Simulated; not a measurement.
# Cu2B2Sr, PBE: a self-consistent calculation at fixed positions

Program: an electronic-structure code (development build), plane waves with its own PAW datasets. The cell is a known structure type with other elements put in, then strained and with its atoms displaced. It was generated, and needn't be a real material.

## Input

Lengths are in Å, energies in eV and positions fractional. Keys for the starting density, mixing and convergence are left out.

```yaml
crystal:
  lattice:
    - [-0.156059, 4.033896, 0.006161]
    - [3.754987, -0.156059, -0.017958]
    - [1.820843, 1.931583, -4.722761]
  atoms:
    - { symbol: Cu, position: [0.755546, 0.230349, 0.471471] }
    - { symbol: Cu, position: [0.208009, 0.703868, 0.49916] }
    - { symbol: B, position: [0.376256, 0.407511, 0.215504] }
    - { symbol: B, position: [0.682479, 0.608641, 0.76591] }
    - { symbol: Sr, position: [0.010321, 0.982401, 0.00801] }
kpoints:
  mp_grid: { grid: [5, 5, 4], shift: [0.5, 0.5, 0.0] }
magnetization:
  spin_polarized: false
scf:
  occupations: { method: cold, width: 0.2121 }
  lower_state_search: "off"
hamiltonian:
  pseudopotentials: { kind: paw }
  xc: pbe
basis:
  ecutwfc: 420
```

## Result

- Free energy: -17104.1645 eV per cell, -3420.8329 eV per atom (its zero depends on the PAW datasets)
- Energy extrapolated to zero smearing: -17104.1646 eV per cell
- Valence electrons: 54
- k-points at the start of the run: 51
- Spin: not polarised

Electrons near each atom are the smooth valence density's integral over a sphere (radii in Å: Cu 1.40, B 1.15, Sr 1.40). The spheres may overlap, only waves up to 11 Å⁻¹ are summed, and the values aren't ionic charges.

| Atom | Electrons |
|---|---|
| Cu 1 | 18.61 |
| Cu 2 | 18.76 |
| B 3 | 2.54 |
| B 4 | 2.53 |
| Sr 5 | 8.21 |

Long-wave Fourier components of the smooth valence density, as its integral over the cell times exp(-iG·r), in electrons:

| h k l | d, Å | Re | Im |
|---|---|---|---|
| 0 0 1 | 4.717 | -25.8 | -3.42 |
| 1 0 0 | 3.705 | 8.50 | 0.54 |
| 1 0 1 | 3.698 | 0.63 | -0.65 |
| 0 1 1 | 3.493 | 3.00 | 0.30 |
| 0 1 0 | 3.471 | 0.23 | 0.22 |
| 1 -1 0 | 2.858 | -21.7 | 1.55 |
| 1 1 1 | 2.639 | -18.8 | -11.3 |
| 1 0 -1 | 2.481 | -1.38 | -0.57 |
| 1 0 2 | 2.475 | 3.35 | -0.81 |
| 1 -1 -1 | 2.454 | 28.5 | -5.10 |
| 1 -1 1 | 2.435 | 30.2 | -0.83 |
| 0 1 2 | 2.419 | 6.56 | 0.94 |
| 0 1 -1 | 2.398 | 8.40 | 0.92 |
| 0 0 2 | 2.358 | 26.5 | 4.11 |

This state isn't known to be the ground state.
